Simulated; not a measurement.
# C2PtRb2, a composed functional: a self-consistent calculation at fixed positions

Program: an electronic-structure code (development build), plane waves with its own PAW datasets. The cell is strained, with displaced atoms. It was generated, and needn't be a real material.

## Input

Lengths are in Å, energies in eV and positions fractional. Keys for the starting density, mixing and convergence are left out.

```yaml
crystal:
  lattice:
    - [5.352575, -0.114731, -0.045877]
    - [-2.775647, 4.779898, -0.000855]
    - [-0.044644, -0.026736, 5.451208]
  atoms:
    - { symbol: C, position: [0.00678, 0.998496, 0.368945] }
    - { symbol: C, position: [0.998175, 0.001354, 0.623329] }
    - { symbol: Pt, position: [0.011462, 0.008648, 0.992636] }
    - { symbol: Rb, position: [0.333394, 0.662288, 0.279189] }
    - { symbol: Rb, position: [0.669065, 0.33092, 0.726626] }
kpoints:
  mp_grid: { grid: [4, 4, 4], shift: [0.0, 0.0, 0.0] }
magnetization:
  spin_polarized: false
scf:
  occupations: { method: fermi_dirac }
  lower_state_search: "off"
hamiltonian:
  pseudopotentials: { kind: paw }
  xc:
    exchange: { pbe: { weight: 1.0, kappa: 1.033, mu: 0.1607 } }
    correlation: { pbe: { weight: 1.0, beta: 0.0394 } }
basis:
  ecutwfc: 420
```

## Result

- Free energy: -19441.5895 eV per cell, -3888.3179 eV per atom (its zero depends on the PAW datasets)
- Energy extrapolated to zero smearing: -19441.5883 eV per cell
- Valence electrons: 44
- k-points at the start of the run: 36
- Spin: not polarised

Electrons near each atom are the smooth valence density's integral over a sphere (radii in Å: C 1.06, Pt 1.40, Rb 1.40). The spheres may overlap, only waves up to 11 Å⁻¹ are summed, and the values aren't ionic charges.

| Atom | Electrons |
|---|---|
| C 1 | 3.97 |
| C 2 | 4.00 |
| Pt 3 | 17.15 |
| Rb 4 | 7.47 |
| Rb 5 | 7.47 |

Long-wave Fourier components of the smooth valence density, as its integral over the cell times exp(-iG·r), in electrons:

| h k l | d, Å | Re | Im |
|---|---|---|---|
| 0 0 1 | 5.450 | 8.39 | 0.64 |
| 1 -1 0 | 4.741 | 15.0 | -0.18 |
| 0 1 0 | 4.719 | 14.9 | -0.93 |
| 1 0 0 | 4.571 | 14.8 | -1.10 |
| 1 -1 -1 | 3.595 | 0.96 | -0.57 |
| 0 1 -1 | 3.586 | 0.78 | -1.48 |
| 1 -1 1 | 3.560 | 18.0 | -0.12 |
| 0 1 1 | 3.549 | 18.2 | -0.17 |
| 1 0 -1 | 3.537 | 18.1 | -1.23 |
| 1 0 1 | 3.469 | 0.73 | -0.15 |
| 1 -2 0 | 2.764 | 21.4 | -0.07 |
| 0 0 2 | 2.725 | 2.93 | 1.18 |
| 2 -1 0 | 2.674 | 20.4 | -1.24 |
| 1 1 0 | 2.663 | 20.3 | -1.17 |

This state isn't known to be the ground state.
